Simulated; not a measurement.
# S4GaInCd, LDA: a self-consistent calculation at fixed positions

Program: an electronic-structure code (development build), plane waves with its own PAW datasets. The cell is disordered. It was generated, and needn't be a real material.

## Input

Lengths are in Å, energies in eV and positions fractional. Keys for the starting density, mixing and convergence are left out.

```yaml
crystal:
  lattice:
    - [5.519072, 0.248597, -0.183533]
    - [-0.297695, 5.243759, 0.352004]
    - [-0.300908, -0.62521, 6.63562]
  atoms:
    - { symbol: S, position: [0.881418, 0.258336, 0.521825] }
    - { symbol: S, position: [0.682519, 0.851714, 0.783521] }
    - { symbol: Ga, position: [0.426646, 0.352744, 0.797633] }
    - { symbol: In, position: [0.369711, 0.376087, 0.315914] }
    - { symbol: Cd, position: [0.204082, 0.865375, 0.009555] }
    - { symbol: S, position: [0.887655, 0.377113, 0.048162] }
    - { symbol: S, position: [0.713555, 0.835594, 0.254181] }
kpoints:
  mp_grid: { grid: [3, 4, 3], shift: [0.5, 0.5, 0.5] }
magnetization:
  spin_polarized: false
scf:
  occupations: { method: fermi_dirac }
  lower_state_search: "off"
hamiltonian:
  pseudopotentials: { kind: paw }
  xc: lda
basis:
  ecutwfc: 420
```

## Result

- Free energy: -20755.5365 eV per cell, -2965.0766 eV per atom (its zero depends on the PAW datasets)
- Energy extrapolated to zero smearing: -20755.4414 eV per cell
- Valence electrons: 70
- k-points at the start of the run: 18
- Spin: not polarised

Electrons near each atom are the smooth valence density's integral over a sphere (radii in Å: S 1.32, Ga 1.40, In 1.40, Cd 1.40). The spheres may overlap, only waves up to 11 Å⁻¹ are summed, and the values aren't ionic charges.

| Atom | Electrons |
|---|---|
| S 1 | 4.84 |
| S 2 | 4.87 |
| Ga 3 | 11.55 |
| In 4 | 11.22 |
| Cd 5 | 18.47 |
| S 6 | 4.89 |
| S 7 | 4.83 |

Long-wave Fourier components of the smooth valence density, as its integral over the cell times exp(-iG·r), in electrons:

| h k l | d, Å | Re | Im |
|---|---|---|---|
| 0 0 1 | 6.647 | 17.7 | -1.07 |
| 1 0 0 | 5.508 | -8.42 | -14.4 |
| 0 1 0 | 5.262 | -1.24 | -3.61 |
| 1 0 -1 | 4.425 | 6.33 | -9.14 |
| 0 1 -1 | 4.178 | 6.82 | 13.3 |
| 1 0 1 | 4.079 | 1.95 | -17.7 |
| 0 1 1 | 4.075 | 11.9 | 14.3 |
| 1 -1 0 | 3.836 | 8.05 | -8.85 |
| 1 1 0 | 3.775 | 10.5 | 7.84 |
| 1 1 -1 | 3.393 | 12.9 | -8.44 |
| 1 -1 -1 | 3.380 | -11.9 | -15.9 |
| 0 0 2 | 3.324 | 0.49 | 8.51 |
| 1 -1 1 | 3.268 | -5.87 | -13.6 |
| 1 1 1 | 3.182 | 8.46 | -5.35 |

This state isn't known to be the ground state.
